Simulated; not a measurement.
# Si2Er2Cu, a composed functional: a self-consistent calculation at fixed positions

Program: an electronic-structure code (development build), plane waves with its own PAW datasets. The cell is a known structure type with other elements put in, at an estimated volume. It was generated, and needn't be a real material.

## Input

Lengths are in Å, energies in eV and positions fractional. Keys for the starting density, mixing and convergence are left out.

```yaml
crystal:
  lattice:
    - [0.0, 0.0, 3.98550726]
    - [4.2373966, -2.84132638, 1.99275413]
    - [4.2373966, 2.84132638, -1.99275413]
  atoms:
    - { symbol: Si, position: [0.79, 0.71, 0.29] }
    - { symbol: Si, position: [0.21, 0.29, 0.71] }
    - { symbol: Er, position: [0.5, 0.71218, 0.71218] }
    - { symbol: Er, position: [0.5, 0.28782, 0.28782] }
    - { symbol: Cu, position: [0.0, 0.0, 0.0] }
kpoints:
  mp_grid: { grid: [6, 4, 4], shift: [0.0, 0.0, 0.0] }
magnetization:
  spin_polarized: false
scf:
  occupations: { method: fermi_dirac, width: 0.0651 }
  lower_state_search: "off"
hamiltonian:
  pseudopotentials: { kind: paw }
  xc: { exchange: pbe, correlation: lyp }
basis:
  ecutwfc: 420
```

## Result

- Free energy: -32053.0740 eV per cell, -6410.6148 eV per atom (its zero depends on the PAW datasets)
- Energy extrapolated to zero smearing: -32052.7812 eV per cell
- Valence electrons: 71
- k-points at the start of the run: 34
- Spin: not polarised

Electrons near each atom are the smooth valence density's integral over a sphere (radii in Å: Si 1.40, Er 1.40, Cu 1.40). The spheres may overlap, only waves up to 11 Å⁻¹ are summed, and the values aren't ionic charges.

| Atom | Electrons |
|---|---|
| Si 1 | 3.55 |
| Si 2 | 3.55 |
| Er 3 | 20.11 |
| Er 4 | 20.11 |
| Cu 5 | 18.53 |

Long-wave Fourier components of the smooth valence density, as its integral over the cell times exp(-iG·r), in electrons:

| h k l | d, Å | Re | Im |
|---|---|---|---|
| 0 0 1 | 4.720 | 7.11 | 0.00 |
| 0 1 0 | 4.720 | 7.11 | 0.00 |
| 0 1 1 | 4.237 | -10.1 | 0.00 |
| 1 0 -1 | 3.607 | 19.8 | 0.00 |
| 1 1 0 | 3.607 | 19.8 | 0.00 |
| 1 1 -1 | 3.263 | -14.8 | 0.00 |
| 1 0 0 | 3.263 | -14.8 | 0.00 |
| 0 1 -1 | 2.841 | 40.5 | 0.00 |
| 1 0 -2 | 2.585 | 37.2 | 0.00 |
| 1 1 1 | 2.585 | 37.2 | 0.00 |
| 1 2 0 | 2.585 | 37.2 | 0.00 |
| 1 -1 -1 | 2.585 | 37.2 | 0.00 |
| 0 2 1 | 2.530 | 29.9 | 0.00 |
| 0 1 2 | 2.530 | 29.9 | 0.00 |

This state isn't known to be the ground state.
